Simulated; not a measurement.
# Ca2Mo2Si2O10, a composed functional: a self-consistent calculation at fixed positions

Program: an electronic-structure code (development build), plane waves with its own PAW datasets. The cell is a known structure type with other elements put in, at an estimated volume. It was generated, and needn't be a real material.

## Input

Lengths are in Å, energies in eV and positions fractional. Keys for the starting density, mixing and convergence are left out.

```yaml
crystal:
  lattice:
    - [3.248001, 4.313635, 0.0]
    - [3.248001, -4.313635, 0.0]
    - [2.842088, 0.0, -6.401464]
  atoms:
    - { symbol: Ca, position: [0.1673, 0.8327, 0.25] }
    - { symbol: Ca, position: [0.8327, 0.1673, 0.75] }
    - { symbol: Mo, position: [0.5, 0.5, 0.0] }
    - { symbol: Mo, position: [0.5, 0.5, 0.5] }
    - { symbol: Si, position: [0.1832, 0.8168, 0.75] }
    - { symbol: Si, position: [0.8168, 0.1832, 0.25] }
    - { symbol: O, position: [0.5717, 0.4283, 0.75] }
    - { symbol: O, position: [0.4283, 0.5717, 0.25] }
    - { symbol: O, position: [0.2522, 0.1192, 0.5892] }
    - { symbol: O, position: [0.8808, 0.7478, 0.9108] }
    - { symbol: O, position: [0.7478, 0.8808, 0.4108] }
    - { symbol: O, position: [0.1192, 0.2522, 0.0892] }
    - { symbol: O, position: [0.3926, 0.8134, 0.8812] }
    - { symbol: O, position: [0.1866, 0.6074, 0.6188] }
    - { symbol: O, position: [0.6074, 0.1866, 0.1188] }
    - { symbol: O, position: [0.8134, 0.3926, 0.3812] }
kpoints:
  mp_grid: { grid: [4, 4, 3], shift: [0.0, 0.0, 0.0] }
magnetization:
  spin_polarized: false
scf:
  occupations: { method: fermi_dirac }
  lower_state_search: "off"
hamiltonian:
  pseudopotentials: { kind: paw }
  xc: { exchange: r2scan, correlation: pbesol }
basis:
  ecutwfc: 500
```

## Result

- Free energy: -20599.5078 eV per cell, -1287.4692 eV per atom (its zero depends on the PAW datasets)
- Energy extrapolated to zero smearing: -20599.3501 eV per cell
- Valence electrons: 116
- k-points at the start of the run: 17
- Spin: not polarised

Electrons near each atom are the smooth valence density's integral over a sphere (radii in Å: Ca 1.40, Mo 1.40, Si 1.40, O 0.95). The spheres may overlap, only waves up to 11 Å⁻¹ are summed, and the values aren't ionic charges.

| Atom | Electrons |
|---|---|
| Ca 1 | 8.54 |
| Ca 2 | 8.54 |
| Mo 3 | 13.79 |
| Mo 4 | 13.79 |
| Si 5 | 7.39 |
| Si 6 | 7.39 |
| O 7 | 5.95 |
| O 8 | 5.95 |
| O 9 | 5.96 |
| O 10 | 5.96 |
| O 11 | 5.96 |
| O 12 | 5.96 |
| O 13 | 5.96 |
| O 14 | 5.96 |
| O 15 | 5.96 |
| O 16 | 5.96 |

Long-wave Fourier components of the smooth valence density, as its integral over the cell times exp(-iG·r), in electrons:

| h k l | d, Å | Re | Im |
|---|---|---|---|
| 1 0 0 | 4.891 | -18.3 | 0.00 |
| 0 1 0 | 4.891 | -18.3 | 0.00 |
| 0 1 1 | 4.722 | 3.02 | 0.00 |
| 1 0 1 | 4.722 | -3.02 | 0.00 |
| 1 -1 0 | 4.314 | 12.5 | 0.00 |
| 1 -1 1 | 3.577 | 0.30 | 0.00 |
| 1 -1 -1 | 3.577 | -0.30 | 0.00 |
| 0 1 -1 | 3.379 | 1.46 | 0.00 |
| 1 0 -1 | 3.379 | -1.46 | 0.00 |
| 0 1 2 | 3.216 | -29.0 | 0.00 |
| 1 0 2 | 3.216 | -29.0 | 0.00 |
| 0 0 2 | 3.201 | 2.37 | 0.00 |
| 1 1 0 | 2.969 | 29.3 | 0.00 |
| 1 1 2 | 2.821 | -6.25 | 0.00 |

This state isn't known to be the ground state.
